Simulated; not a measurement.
# F12Fe2Sn2, r2SCAN: a self-consistent calculation at fixed positions

Program: an electronic-structure code (development build), plane waves with its own PAW datasets. The cell is a slab in vacuum. It was generated, and needn't be a real material.

## Input

Lengths are in Å, energies in eV and positions fractional. Keys for the starting density, mixing and convergence are left out.

```yaml
crystal:
  lattice:
    - [5.220781, 0.0, 0.0]
    - [2.610559, 4.894195, 0.0]
    - [0.0, 0.0, 24.53760244]
  atoms:
    - { symbol: F, position: [0.948683, 0.225228, 0.34640711] }
    - { symbol: F, position: [0.583705, 0.91869, 0.51886437] }
    - { symbol: F, position: [0.90704, 0.059256, 0.44612685] }
    - { symbol: F, position: [0.579834, 0.745698, 0.62257744] }
    - { symbol: F, position: [0.418564, 0.11787, 0.41386178] }
    - { symbol: F, position: [0.005922, 0.836056, 0.59056196] }
    - { symbol: F, position: [0.929908, 0.697663, 0.37150726] }
    - { symbol: F, position: [0.562445, 0.367417, 0.54896468] }
    - { symbol: F, position: [0.566638, 0.553076, 0.44499523] }
    - { symbol: F, position: [0.199497, 0.295099, 0.61901875] }
    - { symbol: F, position: [0.081222, 0.478799, 0.4736617] }
    - { symbol: F, position: [0.764085, 0.236311, 0.65359289] }
    - { symbol: Fe, position: [0.405534, 0.459457, 0.35925558] }
    - { symbol: Fe, position: [0.048293, 0.172097, 0.53518749] }
    - { symbol: Sn, position: [0.779392, 0.79972, 0.44737561] }
    - { symbol: Sn, position: [0.414045, 0.491513, 0.6196877] }
kpoints:
  mp_grid: { grid: [4, 4, 1], shift: [0.0, 0.0, 0.0] }
magnetization:
  spin_polarized: false
scf:
  occupations: { method: fermi_dirac, width: 0.0531 }
  lower_state_search: "off"
hamiltonian:
  pseudopotentials: { kind: paw }
  xc: r2scan
efield:
  axis: 3
  dipole_correction: true
basis:
  ecutwfc: 500
```

## Result

- Free energy: -30757.0275 eV per cell, -1922.3142 eV per atom (its zero depends on the PAW datasets)
- Energy extrapolated to zero smearing: -30757.0214 eV per cell
- Valence electrons: 144
- k-points at the start of the run: 10
- Spin: not polarised

Electrons near each atom are the smooth valence density's integral over a sphere (radii in Å: F 0.96, Fe 1.40, Sn 1.40). The spheres may overlap, only waves up to 11 Å⁻¹ are summed, and the values aren't ionic charges.

| Atom | Electrons |
|---|---|
| F 1 | 6.58 |
| F 2 | 6.72 |
| F 3 | 6.77 |
| F 4 | 6.69 |
| F 5 | 6.70 |
| F 6 | 6.64 |
| F 7 | 6.72 |
| F 8 | 6.77 |
| F 9 | 6.68 |
| F 10 | 6.74 |
| F 11 | 6.78 |
| F 12 | 6.74 |
| Fe 13 | 14.50 |
| Fe 14 | 14.50 |
| Sn 15 | 13.04 |
| Sn 16 | 12.84 |

Long-wave Fourier components of the smooth valence density, as its integral over the cell times exp(-iG·r), in electrons:

| h k l | d, Å | Re | Im |
|---|---|---|---|
| 0 0 1 | 24.538 | -117 | -2.02 |
| 0 0 2 | 12.269 | 53.7 | 1.83 |
| 0 0 3 | 8.179 | 7.52 | 0.02 |
| 0 0 4 | 6.134 | -34.9 | -0.47 |
| 0 0 5 | 4.907 | 24.3 | -2.87 |
| 0 1 0 | 4.894 | -13.4 | -13.9 |
| 0 1 1 | 4.800 | 9.93 | 12.0 |
| 0 1 -1 | 4.800 | 3.36 | 6.41 |
| 1 1 0 | 4.607 | 7.92 | 9.26 |
| 1 0 0 | 4.606 | -1.88 | 7.32 |
| 0 1 2 | 4.546 | 1.98 | -2.21 |
| 0 1 -2 | 4.546 | 15.4 | 2.89 |
| 1 1 1 | 4.527 | 4.99 | -0.39 |
| 1 1 -1 | 4.527 | -9.56 | -11.4 |

This state isn't known to be the ground state.
